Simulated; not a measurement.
# Cs2F6Co, PBE: a self-consistent calculation at fixed positions

Program: an electronic-structure code (development build), plane waves with its own PAW datasets. The cell is strained, with displaced atoms. It was generated, and needn't be a real material.

## Input

Lengths are in Å, energies in eV and positions fractional. Keys for the starting density, mixing and convergence are left out.

```yaml
crystal:
  lattice:
    - [-0.062857, 4.526813, 4.515062]
    - [4.514179, 0.003923, 4.448283]
    - [4.541035, 4.486889, -0.022933]
  atoms:
    - { symbol: Cs, position: [0.243629, 0.233292, 0.255897] }
    - { symbol: Cs, position: [0.757146, 0.719108, 0.735109] }
    - { symbol: F, position: [0.811104, 0.200513, 0.186688] }
    - { symbol: F, position: [0.237004, 0.774078, 0.192284] }
    - { symbol: F, position: [0.199319, 0.784572, 0.804212] }
    - { symbol: F, position: [0.836766, 0.205594, 0.79394] }
    - { symbol: F, position: [0.223849, 0.173856, 0.767529] }
    - { symbol: F, position: [0.801732, 0.80308, 0.196541] }
    - { symbol: Co, position: [0.9736, 0.980632, 0.012761] }
kpoints:
  mp_grid: { grid: [4, 4, 4], shift: [0.5, 0.0, 0.0] }
magnetization:
  spin_polarized: false
scf:
  occupations: { method: fermi_dirac }
  lower_state_search: "off"
hamiltonian:
  pseudopotentials: { kind: paw }
  xc: pbe
basis:
  ecutwfc: 420
```

## Result

- Free energy: -21320.1808 eV per cell, -2368.9090 eV per atom (its zero depends on the PAW datasets)
- Energy extrapolated to zero smearing: -21320.0540 eV per cell
- Valence electrons: 77
- k-points at the start of the run: 32
- Spin: not polarised

Electrons near each atom are the smooth valence density's integral over a sphere (radii in Å: Cs 1.40, F 0.96, Co 1.39). The spheres may overlap, only waves up to 11 Å⁻¹ are summed, and the values aren't ionic charges.

| Atom | Electrons |
|---|---|
| Cs 1 | 6.68 |
| Cs 2 | 6.69 |
| F 3 | 6.68 |
| F 4 | 6.62 |
| F 5 | 6.66 |
| F 6 | 6.77 |
| F 7 | 6.64 |
| F 8 | 6.85 |
| Co 9 | 19.37 |

Long-wave Fourier components of the smooth valence density, as the integral over the cell of the density times exp(-iG·r), in electrons:

| h k l | d, Å | Re | Im |
|---|---|---|---|
| 1 0 0 | 5.283 | 26.7 | 0.86 |
| 0 0 1 | 5.221 | 25.7 | -0.51 |
| 1 1 1 | 5.186 | 29.5 | 3.02 |
| 0 1 0 | 5.180 | 25.5 | 2.40 |
| 0 1 1 | 4.558 | 18.4 | 1.62 |
| 1 0 1 | 4.505 | 18.9 | 3.21 |
| 1 1 0 | 4.492 | 18.2 | 0.63 |
| 1 0 -1 | 3.232 | 11.6 | 2.25 |
| 1 -1 0 | 3.217 | 11.8 | 1.40 |
| 2 1 1 | 3.196 | 13.0 | 8.59 |
| 1 1 2 | 3.192 | 12.6 | 5.39 |
| 1 2 1 | 3.168 | 12.2 | 3.30 |
| 0 1 -1 | 3.166 | 11.3 | 3.69 |
| 1 -1 -1 | 2.766 | 4.88 | 1.62 |

This state isn't known to be the ground state. Spin polarisation was switched off, and a magnetic state may lie much lower.
